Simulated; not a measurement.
# MgInF5, a composed functional: a self-consistent calculation at fixed positions

Program: an electronic-structure code (development build), plane waves with its own PAW datasets. The cell is a known structure type with other elements put in, at an estimated volume, with no exact symmetry. It was generated, and needn't be a real material.

## Input

Lengths are in Å, energies in eV and positions fractional. Keys for the starting density, mixing and convergence are left out.

```yaml
crystal:
  lattice:
    - [0.06063767, -0.08534109, 3.89913401]
    - [3.76401919, -3.27309273, 2.08550534]
    - [3.83190318, 3.42564751, -1.96111536]
  atoms:
    - { symbol: Mg, position: [0.0209, 0.996081, 0.001214] }
    - { symbol: In, position: [0.991405, 0.501088, 0.488619] }
    - { symbol: F, position: [0.988129, 0.734213, 0.740125] }
    - { symbol: F, position: [0.011436, 0.259567, 0.259954] }
    - { symbol: F, position: [0.49902, 0.521551, 0.495992] }
    - { symbol: F, position: [0.677037, 0.795568, 0.185687] }
    - { symbol: F, position: [0.267616, 0.232119, 0.787899] }
kpoints:
  mp_grid: { grid: [6, 4, 4], shift: [0.5, 0.0, 0.5] }
magnetization:
  spin_polarized: false
scf:
  occupations: { method: fermi_dirac }
  lower_state_search: "off"
hamiltonian:
  pseudopotentials: { kind: paw }
  xc:
    exchange: { pbe: { weight: 1.0, kappa: 0.955, mu: 0.1786 } }
    correlation: { pbe: { weight: 1.0, beta: 0.046 } }
total_charge: -2
basis:
  ecutwfc: 420
```

## Result

- Free energy: -11513.5864 eV per cell, -1644.7981 eV per atom (its zero depends on the PAW datasets)
- Energy extrapolated to zero smearing: -11513.5686 eV per cell
- Valence electrons: 60
- k-points at the start of the run: 48
- Spin: not polarised

Electrons near each atom are the smooth valence density's integral over a sphere (radii in Å: Mg 1.40, In 1.40, F 0.96). The spheres may overlap, only waves up to 11 Å⁻¹ are summed, and the values aren't ionic charges.

| Atom | Electrons |
|---|---|
| Mg 1 | 9.40 |
| In 2 | 13.35 |
| F 3 | 6.88 |
| F 4 | 6.91 |
| F 5 | 6.90 |
| F 6 | 6.81 |
| F 7 | 6.83 |

Long-wave Fourier components of the smooth valence density, as its integral over the cell times exp(-iG·r), in electrons:

| h k l | d, Å | Re | Im |
|---|---|---|---|
| 0 0 1 | 5.085 | -4.94 | -0.59 |
| 0 1 0 | 4.885 | -6.52 | 0.89 |
| 0 1 1 | 3.794 | 22.7 | -0.23 |
| 1 1 0 | 3.513 | -8.53 | -2.96 |
| 1 1 -1 | 3.423 | 18.9 | 0.19 |
| 1 0 -1 | 3.419 | -6.50 | -1.93 |
| 0 1 -1 | 3.302 | 22.6 | 0.58 |
| 1 0 0 | 3.290 | 17.9 | -1.08 |
| 1 2 0 | 2.552 | -2.52 | 0.64 |
| 1 1 1 | 2.547 | -5.54 | -0.33 |
| 0 0 2 | 2.542 | 0.20 | -0.23 |
| 1 0 -2 | 2.531 | -5.35 | -1.17 |
| 1 1 -2 | 2.447 | 13.4 | -1.48 |
| 0 2 0 | 2.442 | -0.99 | 0.09 |

This state isn't known to be the ground state.
